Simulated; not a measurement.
# SO4Zn, a composed functional: a self-consistent calculation at fixed positions

Program: an electronic-structure code (development build), plane waves with its own PAW datasets. The cell is strained, with displaced atoms. It was generated, and needn't be a real material.

## Input

Lengths are in Å, energies in eV and positions fractional. Keys for the starting density, mixing and convergence are left out.

```yaml
crystal:
  lattice:
    - [-0.035467, 3.583266, 3.590676]
    - [3.53868, -0.001414, 3.556623]
    - [3.581696, 3.592228, -0.04443]
  atoms:
    - { symbol: S, position: [0.007944, 0.002588, 0.999] }
    - { symbol: O, position: [0.88082, 0.872351, 0.873671] }
    - { symbol: O, position: [0.865837, 0.875548, 0.371543] }
    - { symbol: O, position: [0.352266, 0.903715, 0.86697] }
    - { symbol: O, position: [0.875596, 0.354324, 0.901335] }
    - { symbol: Zn, position: [0.750203, 0.743233, 0.756429] }
kpoints:
  mp_grid: { grid: [3, 3, 3], shift: [0, 0, 0] }
magnetization:
  spin_polarized: false
scf:
  occupations: { method: fermi_dirac }
hamiltonian:
  pseudopotentials: { kind: paw }
  xc:
    exchange: pbe
    correlation: pbe
    exx: { coeff: 0.424, omega: 0.26 }
basis:
  ecutwfc: 420
```

## Result

The hybrid ran on the mesh above. Its free energy and density were then corrected to a 4×5×4 mesh, by adding the change that a PBE run showed between the two meshes.

- Free energy: -6483.6242 eV per cell, -1080.6040 eV per atom (its zero depends on the PAW datasets)
- Valence electrons: 42
- k-points at the start of the run: 14
- Spin: not polarised

Electrons near each atom are the smooth valence density's integral over a sphere (radii in Å: S 1.32, O 0.95, Zn 1.40). The spheres may overlap, only waves up to 11 Å⁻¹ are summed, and the values aren't ionic charges.

| Atom | Electrons |
|---|---|
| S 1 | 9.66 |
| O 2 | 6.14 |
| O 3 | 6.09 |
| O 4 | 6.20 |
| O 5 | 6.24 |
| Zn 6 | 15.70 |

Long-wave Fourier components of the smooth valence density, as its integral over the cell times exp(-iG·r), in electrons:

| h k l | d, Å | Re | Im |
|---|---|---|---|
| 0 0 1 | 4.179 | 11.6 | 16.5 |
| 1 0 0 | 4.165 | 11.3 | 16.5 |
| 0 1 0 | 4.113 | 11.4 | 15.8 |
| 1 1 1 | 4.111 | 10.9 | -16.9 |
| 1 1 0 | 3.595 | -6.00 | -0.47 |
| 1 0 1 | 3.588 | -3.92 | 0.33 |
| 0 1 1 | 3.577 | -5.84 | -0.10 |
| 1 0 -1 | 2.564 | 9.15 | 0.14 |
| 0 1 -1 | 2.543 | 9.19 | -1.37 |
| 2 1 1 | 2.536 | 9.12 | -0.27 |
| 1 1 2 | 2.536 | 9.06 | -1.34 |
| 1 -1 0 | 2.531 | 9.30 | -1.11 |
| 1 2 1 | 2.509 | 8.93 | -0.55 |
| 1 1 -1 | 2.182 | -3.73 | 1.36 |

This state isn't known to be the ground state.
